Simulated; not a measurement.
# PbO8Cu6, PBE +U: a self-consistent calculation at fixed positions

Program: an electronic-structure code (development build), plane waves with its own PAW datasets. The cell matches entry 2102005 of the Crystallography Open Database, at 1.002 times its volume per atom.

## Input

Lengths are in Å, energies in eV and positions fractional. Keys for the starting density, mixing and convergence are left out.

```yaml
crystal:
  lattice:
    - [0.0, 4.31490419, 4.31490419]
    - [4.31490419, 0.0, 4.31490419]
    - [4.31490419, 4.31490419, 0.0]
  atoms:
    - { symbol: Pb, position: [0.0, 0.0, 0.0] }
    - { symbol: O, position: [0.748, 0.252, 0.252] }
    - { symbol: O, position: [0.252, 0.748, 0.252] }
    - { symbol: O, position: [0.252, 0.748, 0.748] }
    - { symbol: O, position: [0.748, 0.252, 0.748] }
    - { symbol: O, position: [0.252, 0.252, 0.748] }
    - { symbol: O, position: [0.748, 0.748, 0.252] }
    - { symbol: O, position: [0.25, 0.25, 0.25] }
    - { symbol: O, position: [0.75, 0.75, 0.75] }
    - { symbol: Cu, position: [0.5, 0.0, 0.0] }
    - { symbol: Cu, position: [0.5, 0.0, 0.5] }
    - { symbol: Cu, position: [0.0, 0.5, 0.5] }
    - { symbol: Cu, position: [0.0, 0.5, 0.0] }
    - { symbol: Cu, position: [0.5, 0.5, 0.0] }
    - { symbol: Cu, position: [0.0, 0.0, 0.5] }
kpoints:
  mp_grid: { grid: [4, 4, 4], shift: [0.0, 0.0, 0.0] }
magnetization:
  spin_polarized: true
scf:
  occupations: { method: fermi_dirac }
hamiltonian:
  pseudopotentials: { kind: paw }
  xc: pbe
  hubbard:
    projectors: all-electron-ortho-atomic
    sites: [{ species: Cu, l: d, u_eff: 3.19 }]
basis:
  ecutwfc: 420
```

## Result

- Free energy: -56178.6346 eV per cell, -3745.2423 eV per atom (its zero depends on the PAW datasets)
- Energy extrapolated to zero smearing: -56178.4949 eV per cell
- Valence electrons: 176
- k-points at the start of the run: 36 (the crystal's symmetry wasn't imposed)
- Spin: collinear, with every site's spin moment under 0.01 μB

Electrons near each atom are the smooth valence density's integral over a sphere (radii in Å: Pb 1.40, O 0.95, Cu 1.40). The spheres may overlap, only waves up to 11 Å⁻¹ are summed, and the values aren't ionic charges.

| Atom | Electrons |
|---|---|
| Pb 1 | 12.36 |
| O 2 | 5.61 |
| O 3 | 5.61 |
| O 4 | 5.61 |
| O 5 | 5.61 |
| O 6 | 5.61 |
| O 7 | 5.61 |
| O 8 | 5.60 |
| O 9 | 5.60 |
| Cu 10 | 18.59 |
| Cu 11 | 18.59 |
| Cu 12 | 18.59 |
| Cu 13 | 18.59 |
| Cu 14 | 18.59 |
| Cu 15 | 18.59 |

Long-wave Fourier components of the smooth valence density, as its integral over the cell times exp(-iG·r), in electrons:

| h k l | d, Å | Re | Im |
|---|---|---|---|
| 0 0 1 | 4.982 | 10.2 | 0.00 |
| 0 1 0 | 4.982 | 10.2 | 0.00 |
| 1 0 0 | 4.982 | 10.2 | 0.00 |
| 1 1 1 | 4.982 | 10.2 | 0.00 |
| 0 1 1 | 4.315 | -22.8 | 0.00 |
| 1 0 1 | 4.315 | -22.8 | 0.00 |
| 1 1 0 | 4.315 | -22.8 | 0.00 |
| 0 1 -1 | 3.051 | -21.6 | 0.00 |
| 1 0 -1 | 3.051 | -21.6 | 0.00 |
| 1 1 2 | 3.051 | -21.6 | 0.00 |
| 1 2 1 | 3.051 | -21.6 | 0.00 |
| 1 -1 0 | 3.051 | -21.6 | 0.00 |
| 2 1 1 | 3.051 | -21.6 | 0.00 |
| 0 1 2 | 2.602 | 6.44 | 0.00 |

This state isn't known to be the ground state.
